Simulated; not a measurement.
# Cu2Rb4S8Ca2, r2SCAN: a self-consistent calculation at fixed positions

Program: an electronic-structure code (development build), plane waves with its own PAW datasets. The cell is a known structure type with other elements put in, at an estimated volume. It was generated, and needn't be a real material.

## Input

Lengths are in Å, energies in eV and positions fractional. Keys for the starting density, mixing and convergence are left out.

```yaml
crystal:
  lattice:
    - [4.094593, 0.0, 0.0]
    - [2.047297, -7.000044, 0.0]
    - [0.0, 0.0, -14.497258]
  atoms:
    - { symbol: Cu, position: [0.1484, 0.7032, 0.5202] }
    - { symbol: Cu, position: [0.8516, 0.2968, 0.0202] }
    - { symbol: Rb, position: [0.38567, 0.22866, 0.82351] }
    - { symbol: Rb, position: [0.61433, 0.77134, 0.32351] }
    - { symbol: S, position: [0.2556, 0.4888, 0.368] }
    - { symbol: S, position: [0.7444, 0.5112, 0.868] }
    - { symbol: S, position: [0.2681, 0.4638, 0.637] }
    - { symbol: S, position: [0.7319, 0.5362, 0.137] }
    - { symbol: Rb, position: [0.65449, 0.69102, 0.70689] }
    - { symbol: Rb, position: [0.34551, 0.30898, 0.20689] }
    - { symbol: S, position: [0.0168, 0.9664, 0.7745] }
    - { symbol: S, position: [0.9832, 0.0336, 0.2745] }
    - { symbol: Ca, position: [0.1122, 0.7756, 0.9955] }
    - { symbol: Ca, position: [0.8878, 0.2244, 0.4955] }
    - { symbol: S, position: [0.4318, 0.1364, 0.0001] }
    - { symbol: S, position: [0.5682, 0.8636, 0.5001] }
kpoints:
  mp_grid: { grid: [5, 3, 2], shift: [0.5, 0.0, 0.5] }
magnetization:
  spin_polarized: false
scf:
  occupations: { method: fermi_dirac, width: 0.0457 }
  lower_state_search: "off"
hamiltonian:
  pseudopotentials: { kind: paw }
  xc: r2scan
basis:
  ecutwfc: 500
```

## Result

- Free energy: -37269.7103 eV per cell, -2329.3569 eV per atom (its zero depends on the PAW datasets)
- Energy extrapolated to zero smearing: -37269.6214 eV per cell
- Valence electrons: 142
- k-points at the start of the run: 8
- Spin: not polarised

Electrons near each atom are the smooth valence density's integral over a sphere (radii in Å: Cu 1.40, Rb 1.40, S 1.32, Ca 1.40). The spheres may overlap, only waves up to 11 Å⁻¹ are summed, and the values aren't ionic charges.

| Atom | Electrons |
|---|---|
| Cu 1 | 18.42 |
| Cu 2 | 18.42 |
| Rb 3 | 7.66 |
| Rb 4 | 7.66 |
| S 5 | 5.19 |
| S 6 | 5.19 |
| S 7 | 5.23 |
| S 8 | 5.23 |
| Rb 9 | 7.65 |
| Rb 10 | 7.65 |
| S 11 | 5.13 |
| S 12 | 5.13 |
| Ca 13 | 8.16 |
| Ca 14 | 8.16 |
| S 15 | 5.31 |
| S 16 | 5.31 |

Long-wave Fourier components of the smooth valence density, as its integral over the cell times exp(-iG·r), in electrons:

| h k l | d, Å | Re | Im |
|---|---|---|---|
| 0 0 2 | 7.249 | 27.3 | -0.39 |
| 0 1 0 | 7.000 | -14.7 | 0.00 |
| 0 1 1 | 6.304 | -5.82 | -32.8 |
| 0 1 -1 | 6.304 | 5.82 | -32.8 |
| 0 1 2 | 5.035 | -4.65 | 8.90 |
| 0 1 -2 | 5.035 | -4.65 | -8.90 |
| 0 1 3 | 3.977 | -5.49 | -5.32 |
| 0 1 -3 | 3.977 | 5.49 | -5.32 |
| 1 0 0 | 3.930 | 14.0 | 0.00 |
| 1 1 0 | 3.930 | 14.0 | 0.00 |
| 1 0 1 | 3.793 | 2.18 | 17.8 |
| 1 0 -1 | 3.793 | -2.18 | 17.8 |
| 1 1 1 | 3.793 | -2.18 | -17.8 |
| 1 1 -1 | 3.793 | 2.18 | -17.8 |

This state isn't known to be the ground state.
